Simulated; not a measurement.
# Ag2InLi, r2SCANh: a self-consistent calculation at fixed positions

Program: an electronic-structure code (development build), plane waves with its own PAW datasets. The cell is strained, with displaced atoms. It was generated, and needn't be a real material.

## Input

Lengths are in Å, energies in eV and positions fractional. Keys for the starting density, mixing and convergence are left out.

```yaml
crystal:
  lattice:
    - [-0.005242, 3.184667, 3.318148]
    - [3.325024, -0.007528, 3.320434]
    - [3.384571, 3.2465, -0.067075]
  atoms:
    - { symbol: Ag, position: [0.204605, 0.195045, 0.342208] }
    - { symbol: Ag, position: [0.724907, 0.821231, 0.725553] }
    - { symbol: In, position: [0.070392, 0.065329, 0.004448] }
    - { symbol: Li, position: [0.482069, 0.434789, 0.556934] }
kpoints:
  mp_grid: { grid: [3, 3, 3], shift: [0, 0, 0] }
magnetization:
  spin_polarized: false
scf:
  occupations: { method: gaussian, width: 0.0607 }
hamiltonian:
  pseudopotentials: { kind: paw }
  xc: r2scanh
basis:
  ecutwfc: 500
```

## Result

The hybrid ran on the mesh above. Its free energy and density were then corrected to a 5×5×5 mesh, by adding the change that an r2SCAN run showed between the two meshes.

- Free energy: -21023.6933 eV per cell, -5255.9233 eV per atom (its zero depends on the PAW datasets)
- Valence electrons: 54
- k-points at the start of the run: 14
- Spin: not polarised

Electrons near each atom are the smooth valence density's integral over a sphere (radii in Å: Ag 1.40, In 1.40, Li 1.40). The spheres may overlap, only waves up to 11 Å⁻¹ are summed, and the values aren't ionic charges.

| Atom | Electrons |
|---|---|
| Ag 1 | 18.27 |
| Ag 2 | 18.19 |
| In 3 | 11.74 |
| Li 4 | 2.91 |

Long-wave Fourier components of the smooth valence density, as the integral over the cell of the density times exp(-iG·r), in electrons:

| h k l | d, Å | Re | Im |
|---|---|---|---|
| 0 0 1 | 3.892 | -3.18 | 2.74 |
| 0 1 0 | 3.801 | 17.6 | -5.04 |
| 1 0 0 | 3.795 | 7.85 | -3.70 |
| 1 1 1 | 3.789 | 0.90 | -7.21 |
| 0 1 1 | 3.357 | -16.8 | 3.71 |
| 1 1 0 | 3.352 | -16.9 | -9.40 |
| 1 0 1 | 3.219 | -16.3 | -4.36 |
| 1 0 -1 | 2.395 | 23.9 | 6.27 |
| 1 2 1 | 2.349 | 20.7 | -6.41 |
| 0 1 -1 | 2.346 | 21.0 | 1.28 |
| 1 1 2 | 2.342 | 24.0 | -9.77 |
| 1 -1 0 | 2.304 | 25.3 | 4.42 |
| 2 1 1 | 2.298 | 22.1 | -1.57 |
| 0 1 2 | 2.040 | 7.88 | -4.32 |

This state isn't known to be the ground state.
